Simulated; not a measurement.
# Rh4Br8Zn2, PBE: a self-consistent calculation at fixed positions

Program: an electronic-structure code (development build), plane waves with its own PAW datasets. The cell is a known structure type with other elements put in, then strained and with its atoms displaced. It was generated, and needn't be a real material.

## Input

Lengths are in Å, energies in eV and positions fractional. Keys for the starting density, mixing and convergence are left out.

```yaml
crystal:
  lattice:
    - [0.284689, 5.370426, 5.920516]
    - [5.929628, 0.110359, 6.094846]
    - [5.864895, 5.480023, 0.175092]
  atoms:
    - { symbol: Rh, position: [0.614376, 0.592662, 0.647658] }
    - { symbol: Rh, position: [0.118908, 0.614463, 0.630855] }
    - { symbol: Rh, position: [0.673854, 0.575177, 0.143237] }
    - { symbol: Rh, position: [0.634845, 0.119895, 0.65399] }
    - { symbol: Br, position: [0.368552, 0.372149, 0.367404] }
    - { symbol: Br, position: [0.422275, 0.865589, 0.85996] }
    - { symbol: Br, position: [0.433603, 0.341781, 0.848211] }
    - { symbol: Br, position: [0.8515, 0.412817, 0.856812] }
    - { symbol: Br, position: [0.851948, 0.370005, 0.4095] }
    - { symbol: Br, position: [0.879755, 0.870027, 0.852401] }
    - { symbol: Br, position: [0.371898, 0.87555, 0.345791] }
    - { symbol: Br, position: [0.892629, 0.867096, 0.374792] }
    - { symbol: Zn, position: [0.972564, 0.997994, 0.020607] }
    - { symbol: Zn, position: [0.25486, 0.257266, 0.238868] }
kpoints:
  mp_grid: { grid: [3, 3, 3], shift: [0.0, 0.0, 0.0] }
magnetization:
  spin_polarized: false
scf:
  occupations: { method: fermi_dirac }
  lower_state_search: "off"
hamiltonian:
  pseudopotentials: { kind: paw }
  xc: pbe
basis:
  ecutwfc: 420
```

## Result

- Free energy: -54513.4988 eV per cell, -3893.8213 eV per atom (its zero depends on the PAW datasets)
- Energy extrapolated to zero smearing: -54513.1967 eV per cell
- Valence electrons: 148
- k-points at the start of the run: 14
- Spin: not polarised

Electrons near each atom are the smooth valence density's integral over a sphere (radii in Å: Rh 1.40, Br 1.40, Zn 1.40). The spheres may overlap, only waves up to 11 Å⁻¹ are summed, and the values aren't ionic charges.

| Atom | Electrons |
|---|---|
| Rh 1 | 15.99 |
| Rh 2 | 15.85 |
| Rh 3 | 15.92 |
| Rh 4 | 16.09 |
| Br 5 | 6.05 |
| Br 6 | 5.99 |
| Br 7 | 6.17 |
| Br 8 | 6.10 |
| Br 9 | 6.15 |
| Br 10 | 6.12 |
| Br 11 | 6.01 |
| Br 12 | 6.11 |
| Zn 13 | 11.04 |
| Zn 14 | 11.10 |

Long-wave Fourier components of the smooth valence density, as its integral over the cell times exp(-iG·r), in electrons:

| h k l | d, Å | Re | Im |
|---|---|---|---|
| 1 1 1 | 6.755 | -16.1 | -7.55 |
| 0 1 0 | 6.573 | -16.5 | 5.01 |
| 0 0 1 | 6.506 | -9.24 | 13.7 |
| 1 0 0 | 6.330 | -9.71 | 18.8 |
| 1 1 0 | 5.912 | 2.92 | 3.36 |
| 0 1 1 | 5.744 | 2.01 | -1.63 |
| 1 0 1 | 5.367 | -5.24 | -0.75 |
| 1 2 1 | 4.249 | 20.0 | 1.94 |
| 1 0 -1 | 4.002 | 19.4 | 9.11 |
| 1 1 2 | 4.001 | 18.0 | -3.10 |
| 0 1 -1 | 3.977 | 19.6 | 0.01 |
| 2 1 1 | 3.971 | 17.3 | -11.1 |
| 1 -1 0 | 3.846 | 16.0 | -9.63 |
| 2 2 1 | 3.594 | 25.9 | -17.1 |

This state isn't known to be the ground state.
